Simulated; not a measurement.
# F6CaPb, r2SCAN: a self-consistent calculation at fixed positions

Program: an electronic-structure code (development build), plane waves with its own PAW datasets. The cell is a known structure type with other elements put in, at an estimated volume, with no exact symmetry. It was generated, and needn't be a real material.

## Input

Lengths are in Å, energies in eV and positions fractional. Keys for the starting density, mixing and convergence are left out.

```yaml
crystal:
  lattice:
    - [-0.06845081, 4.23689241, 4.17606182]
    - [4.27798632, -0.12508543, 4.23269644]
    - [4.18330968, 4.1988504, -0.03040779]
  atoms:
    - { symbol: F, position: [0.751743, 0.22722, 0.245742] }
    - { symbol: F, position: [0.256984, 0.766298, 0.235732] }
    - { symbol: F, position: [0.256863, 0.760478, 0.742985] }
    - { symbol: F, position: [0.760698, 0.242623, 0.77669] }
    - { symbol: F, position: [0.283858, 0.257398, 0.741338] }
    - { symbol: F, position: [0.751917, 0.76903, 0.251861] }
    - { symbol: Ca, position: [0.512304, 0.49386, 0.504031] }
    - { symbol: Pb, position: [0.003971, 0.028052, 0.980526] }
kpoints:
  mp_grid: { grid: [4, 4, 4], shift: [0.0, 0.0, 0.5] }
magnetization:
  spin_polarized: false
scf:
  occupations: { method: fermi_dirac, width: 0.0287 }
  lower_state_search: "off"
hamiltonian:
  pseudopotentials: { kind: paw }
  xc: r2scan
basis:
  ecutwfc: 500
```

## Result

- Free energy: -18605.9740 eV per cell, -2325.7468 eV per atom (its zero depends on the PAW datasets)
- Energy extrapolated to zero smearing: -18605.9740 eV per cell
- Valence electrons: 66
- k-points at the start of the run: 32
- Spin: not polarised

Electrons near each atom are the smooth valence density's integral over a sphere (radii in Å: F 0.96, Ca 1.40, Pb 1.40). The spheres may overlap, only waves up to 11 Å⁻¹ are summed, and the values aren't ionic charges.

| Atom | Electrons |
|---|---|
| F 1 | 6.76 |
| F 2 | 6.70 |
| F 3 | 6.72 |
| F 4 | 6.79 |
| F 5 | 6.76 |
| F 6 | 6.73 |
| Ca 7 | 8.82 |
| Pb 8 | 12.17 |

Long-wave Fourier components of the smooth valence density, as its integral over the cell times exp(-iG·r), in electrons:

| h k l | d, Å | Re | Im |
|---|---|---|---|
| 0 1 0 | 5.018 | 5.48 | -1.98 |
| 1 0 0 | 4.930 | 1.40 | 0.42 |
| 0 0 1 | 4.873 | 3.80 | 1.28 |
| 1 1 1 | 4.827 | 4.63 | -0.29 |
| 1 0 1 | 4.277 | 29.3 | 0.33 |
| 0 1 1 | 4.263 | 29.1 | -2.98 |
| 1 1 0 | 4.219 | 28.9 | -0.60 |
| 1 -1 0 | 3.079 | 1.97 | 1.17 |
| 0 1 -1 | 3.035 | 1.86 | -0.76 |
| 1 2 1 | 3.007 | 2.22 | -1.77 |
| 1 0 -1 | 2.990 | 1.94 | 0.58 |
| 2 1 1 | 2.974 | 2.45 | 3.69 |
| 1 1 2 | 2.963 | 2.23 | -1.02 |
| 1 -1 1 | 2.619 | 1.08 | 2.59 |

This state isn't known to be the ground state.
